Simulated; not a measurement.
# Sn2Zn2S8Li4, PBE: a self-consistent calculation at fixed positions

Program: an electronic-structure code (development build), plane waves with its own PAW datasets. The cell is a known structure type with other elements put in, at an estimated volume. It was generated, and needn't be a real material.

## Input

Lengths are in Å, energies in eV and positions fractional. Keys for the starting density, mixing and convergence are left out.

```yaml
crystal:
  lattice:
    - [7.704891, 0.0, 0.0]
    - [0.0, 6.748886, 0.0]
    - [0.0, 0.0, 6.2842]
  atoms:
    - { symbol: Sn, position: [0.5, 0.16993, 0.80797] }
    - { symbol: Sn, position: [0.0, 0.83007, 0.30797] }
    - { symbol: Zn, position: [0.5, 0.84284, 0.30459] }
    - { symbol: Zn, position: [0.0, 0.15716, 0.80459] }
    - { symbol: S, position: [0.5, 0.18476, 0.1754] }
    - { symbol: S, position: [0.0, 0.81524, 0.6754] }
    - { symbol: S, position: [0.5, 0.84406, 0.6973] }
    - { symbol: S, position: [0.0, 0.15594, 0.1973] }
    - { symbol: S, position: [0.25928, 0.3368, 0.6806] }
    - { symbol: S, position: [0.24072, 0.6632, 0.1806] }
    - { symbol: S, position: [0.74072, 0.3368, 0.6806] }
    - { symbol: S, position: [0.75928, 0.6632, 0.1806] }
    - { symbol: Li, position: [0.2453, 0.3324, 0.304] }
    - { symbol: Li, position: [0.2547, 0.6676, 0.804] }
    - { symbol: Li, position: [0.7547, 0.3324, 0.304] }
    - { symbol: Li, position: [0.7453, 0.6676, 0.804] }
kpoints:
  mp_grid: { grid: [3, 3, 3], shift: [0.0, 0.0, 0.0] }
magnetization:
  spin_polarized: false
scf:
  occupations: { method: fermi_dirac, width: 0.0114 }
  lower_state_search: "off"
hamiltonian:
  pseudopotentials: { kind: paw }
  xc: pbe
basis:
  ecutwfc: 420
```

## Result

- Free energy: -26735.1058 eV per cell, -1670.9441 eV per atom (its zero depends on the PAW datasets)
- Energy extrapolated to zero smearing: -26735.1058 eV per cell
- Valence electrons: 112
- k-points at the start of the run: 8
- Spin: not polarised

Electrons near each atom are the smooth valence density's integral over a sphere (radii in Å: Sn 1.40, Zn 1.40, S 1.32, Li 1.40). The spheres may overlap, only waves up to 11 Å⁻¹ are summed, and the values aren't ionic charges.

| Atom | Electrons |
|---|---|
| Sn 1 | 12.64 |
| Sn 2 | 12.64 |
| Zn 3 | 11.13 |
| Zn 4 | 11.13 |
| S 5 | 5.46 |
| S 6 | 5.46 |
| S 7 | 5.46 |
| S 8 | 5.46 |
| S 9 | 5.45 |
| S 10 | 5.45 |
| S 11 | 5.45 |
| S 12 | 5.45 |
| Li 13 | 3.08 |
| Li 14 | 3.08 |
| Li 15 | 3.08 |
| Li 16 | 3.08 |

Long-wave Fourier components of the smooth valence density, as the integral over the cell of the density times exp(-iG·r), in electrons:

| h k l | d, Å | Re | Im |
|---|---|---|---|
| 0 1 0 | 6.749 | 17.8 | 0.00 |
| 1 1 0 | 5.077 | 0.00 | 3.70 |
| 1 -1 0 | 5.077 | 0.00 | -3.70 |
| 1 0 1 | 4.870 | -1.68 | -2.86 |
| 1 0 -1 | 4.870 | -1.68 | 2.86 |
| 0 1 1 | 4.599 | 25.0 | -9.29 |
| 0 1 -1 | 4.599 | -25.0 | -9.29 |
| 1 1 1 | 3.949 | -0.05 | 0.25 |
| 1 1 -1 | 3.949 | -0.05 | -0.25 |
| 1 -1 1 | 3.949 | -0.05 | 0.25 |
| 1 -1 -1 | 3.949 | -0.05 | -0.25 |
| 2 0 0 | 3.852 | 29.4 | 0.00 |
| 0 2 0 | 3.374 | -33.3 | 0.00 |
| 2 1 0 | 3.346 | 34.8 | 0.00 |

This state isn't known to be the ground state.
